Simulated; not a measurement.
# InLi6AuSe2, PBEsol: a self-consistent calculation at fixed positions

Program: an electronic-structure code (development build), plane waves with its own PAW datasets. The cell is a stack of two films. It was generated, and needn't be a real material.

## Input

Lengths are in Å, energies in eV and positions fractional. Keys for the starting density, mixing and convergence are left out.

```yaml
crystal:
  lattice:
    - [4.439549, -0.007498, 0.000254]
    - [-0.007498, 4.422978, -0.009156]
    - [0.000571, -0.020583, 9.959937]
  atoms:
    - { symbol: In, position: [0.600285, 0.166877, 0.088589] }
    - { symbol: Li, position: [0.095761, 0.178588, 0.260329] }
    - { symbol: Au, position: [0.601107, 0.65824, 0.263555] }
    - { symbol: Li, position: [0.083747, 0.670933, 0.087777] }
    - { symbol: Se, position: [0.457366, 0.11618, 0.455078] }
    - { symbol: Se, position: [0.962124, 0.627318, 0.733657] }
    - { symbol: Li, position: [0.96616, 0.128211, 0.586379] }
    - { symbol: Li, position: [0.456003, 0.638642, 0.868783] }
    - { symbol: Li, position: [0.456874, 0.624508, 0.587498] }
    - { symbol: Li, position: [0.944979, 0.119288, 0.875701] }
kpoints:
  mp_grid: { grid: [4, 4, 2], shift: [0.5, 0.0, 0.5] }
magnetization:
  spin_polarized: false
scf:
  occupations: { method: fermi_dirac }
  lower_state_search: "off"
hamiltonian:
  pseudopotentials: { kind: paw }
  xc: pbesol
basis:
  ecutwfc: 420
```

## Result

- Free energy: -30605.6342 eV per cell, -3060.5634 eV per atom (its zero depends on the PAW datasets)
- Energy extrapolated to zero smearing: -30605.5822 eV per cell
- Valence electrons: 82
- k-points at the start of the run: 16
- Spin: not polarised

Electrons near each atom are the smooth valence density's integral over a sphere (radii in Å: In 1.40, Li 1.40, Au 1.40, Se 1.40). The spheres may overlap, only waves up to 11 Å⁻¹ are summed, and the values aren't ionic charges.

| Atom | Electrons |
|---|---|
| In 1 | 11.51 |
| Li 2 | 2.68 |
| Au 3 | 17.77 |
| Li 4 | 2.60 |
| Se 5 | 15.03 |
| Se 6 | 15.08 |
| Li 7 | 2.74 |
| Li 8 | 2.62 |
| Li 9 | 2.74 |
| Li 10 | 2.70 |

Long-wave Fourier components of the smooth valence density, as its integral over the cell times exp(-iG·r), in electrons:

| h k l | d, Å | Re | Im |
|---|---|---|---|
| 0 0 1 | 9.960 | -6.21 | -10.9 |
| 0 0 2 | 4.980 | -12.0 | -3.46 |
| 1 0 0 | 4.439 | -16.2 | 12.1 |
| 0 1 0 | 4.423 | -2.57 | 4.82 |
| 1 0 1 | 4.055 | 12.3 | 35.0 |
| 1 0 -1 | 4.055 | 0.88 | -22.2 |
| 0 1 -1 | 4.048 | 0.53 | 7.63 |
| 0 1 1 | 4.036 | -9.21 | -5.33 |
| 0 0 3 | 3.320 | -4.29 | -9.24 |
| 1 0 2 | 3.314 | -9.74 | -15.3 |
| 0 1 -2 | 3.314 | 23.6 | -28.7 |
| 1 0 -2 | 3.314 | -18.4 | -4.55 |
| 0 1 2 | 3.300 | 22.1 | -23.5 |
| 1 -1 0 | 3.139 | -3.96 | -11.5 |

This state isn't known to be the ground state.
